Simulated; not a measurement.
# Au2Sc2, a composed functional: a self-consistent calculation at fixed positions

Program: an electronic-structure code (development build), plane waves with its own PAW datasets. The cell is a crystal's, with a point defect. It was generated, and needn't be a real material.

## Input

Lengths are in Å, energies in eV and positions fractional. Keys for the starting density, mixing and convergence are left out.

```yaml
crystal:
  lattice:
    - [6.645811, 0.092746, -0.159258]
    - [0.046373, 3.362025, 0.047625]
    - [-0.079629, 0.047625, 3.440556]
  atoms:
    - { symbol: Au, position: [0.236025, 0.509928, 0.478608] }
    - { symbol: Sc, position: [0.744097, 0.50156, 0.508921] }
    - { symbol: Au, position: [0.017727, 0.034094, 0.988073] }
    - { symbol: Sc, position: [0.484993, 0.018477, 0.98826] }
kpoints:
  mp_grid: { grid: [2, 4, 3], shift: [0, 0, 0] }
magnetization:
  spin_polarized: false
scf:
  occupations: { method: fermi_dirac }
hamiltonian:
  pseudopotentials: { kind: paw }
  xc:
    exchange: pbe
    correlation: pbe
    exx: { coeff: 0.383, omega: 0.159 }
basis:
  ecutwfc: 420
```

## Result

The hybrid ran on the mesh above. Its free energy and density were then corrected to a 3×5×5 mesh, by adding the change that a PBE run showed between the two meshes.

- Free energy: -30581.2382 eV per cell, -7645.3096 eV per atom (its zero depends on the PAW datasets)
- Valence electrons: 60
- k-points at the start of the run: 14
- Spin: not polarised

Electrons near each atom are the smooth valence density's integral over a sphere (radii in Å: Au 1.40, Sc 1.40). The spheres may overlap, only waves up to 11 Å⁻¹ are summed, and the values aren't ionic charges.

| Atom | Electrons |
|---|---|
| Au 1 | 17.98 |
| Sc 2 | 9.49 |
| Au 3 | 17.95 |
| Sc 4 | 9.53 |

Long-wave Fourier components of the smooth valence density, as its integral over the cell times exp(-iG·r), in electrons:

| h k l | d, Å | Re | Im |
|---|---|---|---|
| 1 0 0 | 6.638 | 8.59 | -10.3 |
| 0 0 1 | 3.437 | 0.08 | 0.15 |
| 0 1 0 | 3.360 | -0.30 | -2.69 |
| 2 0 0 | 3.319 | -0.21 | -4.25 |
| 1 0 -1 | 3.113 | 6.74 | 3.39 |
| 1 1 0 | 3.033 | 4.89 | 1.97 |
| 1 0 1 | 2.994 | 2.96 | 3.83 |
| 1 -1 0 | 2.964 | 4.13 | 5.32 |
| 2 0 -1 | 2.446 | 28.7 | -1.14 |
| 0 1 1 | 2.438 | 28.7 | -1.17 |
| 2 1 0 | 2.396 | 27.5 | -2.19 |
| 0 1 -1 | 2.368 | 27.4 | -5.08 |
| 2 0 1 | 2.333 | 26.8 | 2.74 |
| 2 -1 0 | 2.328 | 27.0 | 3.87 |

This state isn't known to be the ground state.
